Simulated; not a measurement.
# Ni2Y2In4, a composed functional: a self-consistent calculation at fixed positions

Program: an electronic-structure code (development build), plane waves with its own PAW datasets. The cell is strained, with displaced atoms. It was generated, and needn't be a real material.

## Input

Lengths are in Å, energies in eV and positions fractional. Keys for the starting density, mixing and convergence are left out.

```yaml
crystal:
  lattice:
    - [4.338424, 0.003854, 0.003349]
    - [2.164558, -5.210544, -0.00436]
    - [-0.005666, -0.008455, -7.298256]
  atoms:
    - { symbol: Ni, position: [0.791709, 0.446297, 0.761746] }
    - { symbol: Ni, position: [0.208456, 0.592209, 0.295023] }
    - { symbol: "Y", position: [0.047269, 0.893232, 0.732732] }
    - { symbol: "Y", position: [0.894027, 0.145711, 0.217573] }
    - { symbol: In, position: [0.286805, 0.291196, 0.921099] }
    - { symbol: In, position: [0.610933, 0.747509, 0.465477] }
    - { symbol: In, position: [0.66133, 0.733579, 0.103221] }
    - { symbol: In, position: [0.420228, 0.259062, 0.52301] }
kpoints:
  mp_grid: { grid: [3, 2, 2], shift: [0, 0, 0] }
magnetization:
  spin_polarized: false
scf:
  occupations: { method: fermi_dirac }
hamiltonian:
  pseudopotentials: { kind: paw }
  xc:
    exchange: hjs_pbesol
    correlation: pbesol
    exx: { coeff: 0.298, omega: 0.3 }
basis:
  ecutwfc: 420
```

## Result

The hybrid ran on the mesh above. Its free energy and density were then corrected to a 5×4×3 mesh, by adding the change that a PBEsol run showed between the two meshes.

- Free energy: -41476.3746 eV per cell, -5184.5468 eV per atom (its zero depends on the PAW datasets)
- Valence electrons: 110
- k-points at the start of the run: 8
- Spin: not polarised

Electrons near each atom are the smooth valence density's integral over a sphere (radii in Å: Ni 1.38, Y 1.40, In 1.40). The spheres may overlap, only waves up to 11 Å⁻¹ are summed, and the values aren't ionic charges.

| Atom | Electrons |
|---|---|
| Ni 1 | 17.74 |
| Ni 2 | 17.81 |
| Y 3 | 8.80 |
| Y 4 | 8.84 |
| In 5 | 11.65 |
| In 6 | 11.78 |
| In 7 | 11.63 |
| In 8 | 11.70 |

Long-wave Fourier components of the smooth valence density, as its integral over the cell times exp(-iG·r), in electrons:

| h k l | d, Å | Re | Im |
|---|---|---|---|
| 0 0 1 | 7.298 | -6.04 | -1.58 |
| 0 1 0 | 5.213 | -22.3 | 2.44 |
| 0 1 1 | 4.246 | 17.6 | -6.36 |
| 0 1 -1 | 4.237 | -16.5 | -3.44 |
| 1 0 0 | 4.008 | -2.53 | 2.61 |
| 1 1 0 | 4.003 | -6.52 | -0.03 |
| 0 0 2 | 3.649 | -15.7 | 6.34 |
| 1 0 -1 | 3.517 | 20.3 | -0.30 |
| 1 1 -1 | 3.510 | -20.5 | -4.99 |
| 1 0 1 | 3.510 | -4.16 | 6.54 |
| 1 1 1 | 3.509 | 13.0 | -9.74 |
| 0 1 2 | 2.993 | 17.7 | -14.6 |
| 0 1 -2 | 2.986 | 10.1 | 7.47 |
| 1 -1 0 | 2.715 | 6.67 | 1.38 |

This state isn't known to be the ground state.
